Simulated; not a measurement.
# SbNaF6, PBE: a self-consistent calculation at fixed positions

Program: an electronic-structure code (development build), plane waves with its own PAW datasets. The cell is a known structure type with other elements put in, at an estimated volume, with no exact symmetry. It was generated, and needn't be a real material.

## Input

Lengths are in Å, energies in eV and positions fractional. Keys for the starting density, mixing and convergence are left out.

```yaml
crystal:
  lattice:
    - [0.07444488, 4.30487811, 4.30076335]
    - [4.33368648, 0.03696002, 4.33824821]
    - [4.31267785, 4.32135434, 0.05796865]
  atoms:
    - { symbol: Sb, position: [0.009301, 0.997912, 0.990974] }
    - { symbol: Na, position: [0.507086, 0.497648, 0.498172] }
    - { symbol: F, position: [0.803702, 0.213963, 0.219496] }
    - { symbol: F, position: [0.219215, 0.787106, 0.233568] }
    - { symbol: F, position: [0.215436, 0.783808, 0.773333] }
    - { symbol: F, position: [0.768023, 0.216761, 0.797783] }
    - { symbol: F, position: [0.20909, 0.230762, 0.791443] }
    - { symbol: F, position: [0.753625, 0.784046, 0.240097] }
kpoints:
  mp_grid: { grid: [4, 4, 4], shift: [0.5, 0.5, 0.0] }
magnetization:
  spin_polarized: false
scf:
  occupations: { method: fermi_dirac, width: 0.0152 }
  lower_state_search: "off"
hamiltonian:
  pseudopotentials: { kind: paw }
  xc: pbe
basis:
  ecutwfc: 420
```

## Result

- Free energy: -12824.1275 eV per cell, -1603.0159 eV per atom (its zero depends on the PAW datasets)
- Energy extrapolated to zero smearing: -12824.1275 eV per cell
- Valence electrons: 66
- k-points at the start of the run: 32
- Spin: not polarised

Electrons near each atom are the smooth valence density's integral over a sphere (radii in Å: Sb 1.40, Na 1.40, F 0.96). The spheres may overlap, only waves up to 11 Å⁻¹ are summed, and the values aren't ionic charges.

| Atom | Electrons |
|---|---|
| Sb 1 | 14.24 |
| Na 2 | 8.22 |
| F 3 | 6.74 |
| F 4 | 6.71 |
| F 5 | 6.75 |
| F 6 | 6.75 |
| F 7 | 6.76 |
| F 8 | 6.69 |

Long-wave Fourier components of the smooth valence density, as its integral over the cell times exp(-iG·r), in electrons:

| h k l | d, Å | Re | Im |
|---|---|---|---|
| 1 1 1 | 5.019 | 8.86 | 0.01 |
| 0 1 0 | 4.962 | 11.6 | -0.08 |
| 0 0 1 | 4.930 | 10.6 | 0.03 |
| 1 0 0 | 4.904 | 11.0 | -0.17 |
| 1 0 1 | 4.294 | 31.4 | 0.18 |
| 1 1 0 | 4.290 | 31.1 | -1.87 |
| 0 1 1 | 4.285 | 31.4 | -2.64 |
| 1 2 1 | 3.066 | 5.44 | 0.32 |
| 1 1 2 | 3.052 | 5.43 | 0.99 |
| 2 1 1 | 3.042 | 5.06 | -2.44 |
| 0 1 -1 | 3.028 | 5.93 | -1.95 |
| 1 -1 0 | 3.015 | 6.30 | 0.89 |
| 1 0 -1 | 2.998 | 5.98 | -1.30 |
| 1 2 2 | 2.611 | -0.73 | 0.10 |

This state isn't known to be the ground state.
